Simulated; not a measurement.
# Rh4B4, a composed functional: a self-consistent calculation at fixed positions

Program: an electronic-structure code (development build), plane waves with its own PAW datasets. The cell is a known structure type with other elements put in, at an estimated volume. It was generated, and needn't be a real material.

## Input

Lengths are in Å, energies in eV and positions fractional. Keys for the starting density, mixing and convergence are left out.

```yaml
crystal:
  lattice:
    - [4.65678064, 0.0, 0.0]
    - [0.0, 3.01164656, 0.0]
    - [0.0, 0.0, 4.93158039]
  atoms:
    - { symbol: Rh, position: [0.0053, 0.25, 0.1942] }
    - { symbol: Rh, position: [0.4947, 0.75, 0.6942] }
    - { symbol: Rh, position: [0.5053, 0.25, 0.3058] }
    - { symbol: Rh, position: [0.9947, 0.75, 0.8058] }
    - { symbol: B, position: [0.1949, 0.25, 0.5915] }
    - { symbol: B, position: [0.3051, 0.75, 0.0915] }
    - { symbol: B, position: [0.6949, 0.25, 0.9085] }
    - { symbol: B, position: [0.8051, 0.75, 0.4085] }
kpoints:
  mp_grid: { grid: [4, 6, 4], shift: [0.5, 0.0, 0.0] }
magnetization:
  spin_polarized: false
scf:
  occupations: { method: gaussian, width: 0.0845 }
  lower_state_search: "off"
hamiltonian:
  pseudopotentials: { kind: paw }
  xc:
    exchange: { pbe: { weight: 1.0, kappa: 1.123, mu: 0.2587 } }
    correlation: pbe
basis:
  ecutwfc: 420
```

## Result

- Free energy: -26372.8524 eV per cell, -3296.6066 eV per atom (its zero depends on the PAW datasets)
- Energy extrapolated to zero smearing: -26372.8453 eV per cell
- Valence electrons: 80
- k-points at the start of the run: 24
- Spin: not polarised

Electrons near each atom are the smooth valence density's integral over a sphere (radii in Å: Rh 1.40, B 1.15). The spheres may overlap, only waves up to 11 Å⁻¹ are summed, and the values aren't ionic charges.

| Atom | Electrons |
|---|---|
| Rh 1 | 17.66 |
| Rh 2 | 17.66 |
| Rh 3 | 17.66 |
| Rh 4 | 17.66 |
| B 5 | 3.53 |
| B 6 | 3.53 |
| B 7 | 3.53 |
| B 8 | 3.53 |

Long-wave Fourier components of the smooth valence density, as the integral over the cell of the density times exp(-iG·r), in electrons:

| h k l | d, Å | Re | Im |
|---|---|---|---|
| 1 0 1 | 3.386 | 14.2 | 0.00 |
| 1 0 -1 | 3.386 | 14.2 | 0.00 |
| 0 1 1 | 2.570 | -32.5 | 0.00 |
| 0 1 -1 | 2.570 | 32.5 | 0.00 |
| 0 0 2 | 2.466 | -25.5 | 0.00 |
| 2 0 0 | 2.328 | 30.3 | 0.00 |
| 1 1 1 | 2.250 | 2.04 | 0.00 |
| 1 1 -1 | 2.250 | 2.04 | 0.00 |
| 1 -1 1 | 2.250 | -2.04 | 0.00 |
| 1 -1 -1 | 2.250 | -2.04 | 0.00 |
| 1 0 2 | 2.179 | -2.96 | 0.00 |
| 1 0 -2 | 2.179 | 2.96 | 0.00 |
| 2 0 1 | 2.106 | -0.89 | 0.00 |
| 2 0 -1 | 2.106 | 0.89 | 0.00 |

This state isn't known to be the ground state.
